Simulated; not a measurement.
# CuSmO2, PBEsol +U with spin-orbit coupling: a self-consistent calculation at fixed positions

Program: an electronic-structure code (development build), plane waves with its own PAW datasets. The cell is strained, with displaced atoms. It was generated, and needn't be a real material.

## Input

Lengths are in Å, energies in eV and positions fractional. Keys for the starting density, mixing and convergence are left out.

```yaml
crystal:
  lattice:
    - [1.912887, 3.175259, -0.01864]
    - [-1.778171, 3.097481, -0.057238]
    - [0.015136, -2.15906, 5.609465]
  atoms:
    - { symbol: Cu, position: [0.013473, 0.963054, 0.986338], spin: 1, spin_axis: [0.00252, -0.35921, 0.93325] }
    - { symbol: Sm, position: [0.543359, 0.499225, 0.504975], spin: -5, spin_axis: [0.00252, -0.35921, 0.93325] }
    - { symbol: O, position: [0.156958, 0.112263, 0.339171] }
    - { symbol: O, position: [0.89519, 0.855804, 0.653606] }
kpoints:
  mp_grid: { grid: [6, 6, 3], shift: [0.0, 0.5, 0.5] }
magnetization:
  noncollinear: true
  spin_orbit: true
scf:
  occupations: { method: fermi_dirac }
hamiltonian:
  pseudopotentials: { kind: paw_fr }
  xc: pbesol
  hubbard:
    projectors: all-electron-ortho-atomic
    sites: [{ species: Cu, l: d, u_eff: 6.1 }]
basis:
  ecutwfc: 420
```

## Result

- Free energy: -15866.1072 eV per cell, -3966.5268 eV per atom (its zero depends on the PAW datasets)
- Energy extrapolated to zero smearing: -15866.0296 eV per cell
- Valence electrons: 47
- k-points at the start of the run: 108
- Spin: spinor wavefunctions
- Total spin moment of the cell: about (0.0, -4.4, -2.3) μB

Electrons near each atom are the smooth valence density's integral over a sphere (radii in Å: Cu 1.40, Sm 1.40, O 0.95). The spheres may overlap, only waves up to 11 Å⁻¹ are summed, and the values aren't ionic charges. The spin moments are the program's own, under a smooth weight round each atom that overlaps its neighbours', so an atom can show some of a neighbour's spin and they needn't add up to the total.

| Atom | Electrons | Spin moment (x, y, z), μB |
|---|---|---|
| Cu 1 | 18.72 | 0.00, 0.01, 0.01 |
| Sm 2 | 13.97 | -0.03, -4.22, -2.22 |
| O 3 | 5.66 | 0.00, -0.05, -0.03 |
| O 4 | 5.73 | 0.00, -0.10, -0.05 |

Eigenvalues of the Hubbard occupation matrices (spin and orbital together):

- Cu 1 3d: 0.91 0.91 0.99 0.99 0.99 1.00 1.00 1.00 1.00 1.00

Long-wave Fourier components of the smooth valence density, as its integral over the cell times exp(-iG·r), in electrons:

| h k l | d, Å | Re | Im |
|---|---|---|---|
| 0 0 1 | 5.582 | -1.79 | 1.73 |
| 1 0 0 | 3.185 | 12.3 | 0.17 |
| 1 1 -1 | 3.094 | 14.0 | 2.31 |
| 0 1 0 | 3.051 | 11.7 | 3.97 |
| 1 0 -1 | 3.015 | 25.0 | -4.96 |
| 0 1 -1 | 2.954 | 24.8 | 2.58 |
| 1 1 0 | 2.911 | 21.8 | -0.08 |
| 0 0 2 | 2.791 | 18.7 | 1.75 |
| 1 0 1 | 2.570 | 12.7 | -1.08 |
| 1 1 -2 | 2.539 | 13.5 | -1.04 |
| 0 1 1 | 2.466 | 12.0 | 3.02 |
| 1 0 -2 | 2.321 | -0.75 | -0.47 |
| 0 1 -2 | 2.319 | -0.55 | -0.06 |
| 1 1 1 | 2.260 | 0.56 | 4.97 |

This state isn't known to be the ground state. An open f shell has many self-consistent states, and a run often ends in a higher one.
